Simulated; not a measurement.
# Al2Ni2Ag4Y4, r2SCAN: a self-consistent calculation at fixed positions

Program: an electronic-structure code (development build), plane waves with its own PAW datasets. The cell is a stack of two films. It was generated, and needn't be a real material.

## Input

Lengths are in Å, energies in eV and positions fractional. Keys for the starting density, mixing and convergence are left out.

```yaml
crystal:
  lattice:
    - [3.90312, -0.0015, 0.003979]
    - [-0.001267, 3.286345, 0.004436]
    - [0.02011, 0.026543, 19.725305]
  atoms:
    - { symbol: Al, position: [0.55087, 0.500692, 0.046886] }
    - { symbol: Al, position: [0.054532, 0.513211, 0.147164] }
    - { symbol: Ni, position: [0.060656, 0.996355, 0.045665] }
    - { symbol: Ni, position: [0.557873, 0.993405, 0.152126] }
    - { symbol: Ag, position: [0.738979, 0.960612, 0.360956] }
    - { symbol: Ag, position: [0.721601, 0.949145, 0.557247] }
    - { symbol: Ag, position: [0.744975, 0.964204, 0.751512] }
    - { symbol: Ag, position: [0.73789, 0.946066, 0.947242] }
    - { symbol: "Y", position: [0.240932, 0.475342, 0.26376] }
    - { symbol: "Y", position: [0.230589, 0.456177, 0.458262] }
    - { symbol: "Y", position: [0.250354, 0.476498, 0.656282] }
    - { symbol: "Y", position: [0.240169, 0.456468, 0.848364] }
kpoints:
  mp_grid: { grid: [5, 6, 1], shift: [0.5, 0.5, 0.5] }
magnetization:
  spin_polarized: false
scf:
  occupations: { method: fermi_dirac }
  lower_state_search: "off"
hamiltonian:
  pseudopotentials: { kind: paw }
  xc: r2scan
basis:
  ecutwfc: 500
```

## Result

- Free energy: -58627.5922 eV per cell, -4885.6327 eV per atom (its zero depends on the PAW datasets)
- Energy extrapolated to zero smearing: -58627.4691 eV per cell
- Valence electrons: 162
- k-points at the start of the run: 15
- Spin: not polarised

Electrons near each atom are the smooth valence density's integral over a sphere (radii in Å: Al 1.40, Ni 1.38, Ag 1.40, Y 1.40). The spheres may overlap, only waves up to 11 Å⁻¹ are summed, and the values aren't ionic charges.

| Atom | Electrons |
|---|---|
| Al 1 | 2.28 |
| Al 2 | 2.46 |
| Ni 3 | 17.80 |
| Ni 4 | 17.65 |
| Ag 5 | 18.11 |
| Ag 6 | 18.10 |
| Ag 7 | 18.12 |
| Ag 8 | 18.24 |
| Y 9 | 8.96 |
| Y 10 | 8.76 |
| Y 11 | 8.77 |
| Y 12 | 8.76 |

Long-wave Fourier components of the smooth valence density, as its integral over the cell times exp(-iG·r), in electrons:

| h k l | d, Å | Re | Im |
|---|---|---|---|
| 0 0 1 | 19.725 | 9.19 | -1.48 |
| 0 0 2 | 9.863 | 8.53 | -5.47 |
| 0 0 3 | 6.575 | 5.96 | -9.32 |
| 0 0 4 | 4.931 | -0.02 | -6.86 |
| 0 0 5 | 3.945 | 5.42 | 32.2 |
| 1 0 0 | 3.903 | -3.76 | 31.8 |
| 1 0 1 | 3.830 | -1.75 | 1.37 |
| 1 0 -1 | 3.827 | 14.6 | -10.2 |
| 1 0 2 | 3.632 | 5.58 | 10.3 |
| 1 0 -2 | 3.627 | 20.9 | -1.80 |
| 1 0 3 | 3.359 | 18.4 | -1.50 |
| 1 0 -3 | 3.353 | 20.6 | 15.3 |
| 0 0 6 | 3.288 | -4.04 | -9.13 |
| 0 1 0 | 3.286 | 56.6 | 11.3 |

This state isn't known to be the ground state.
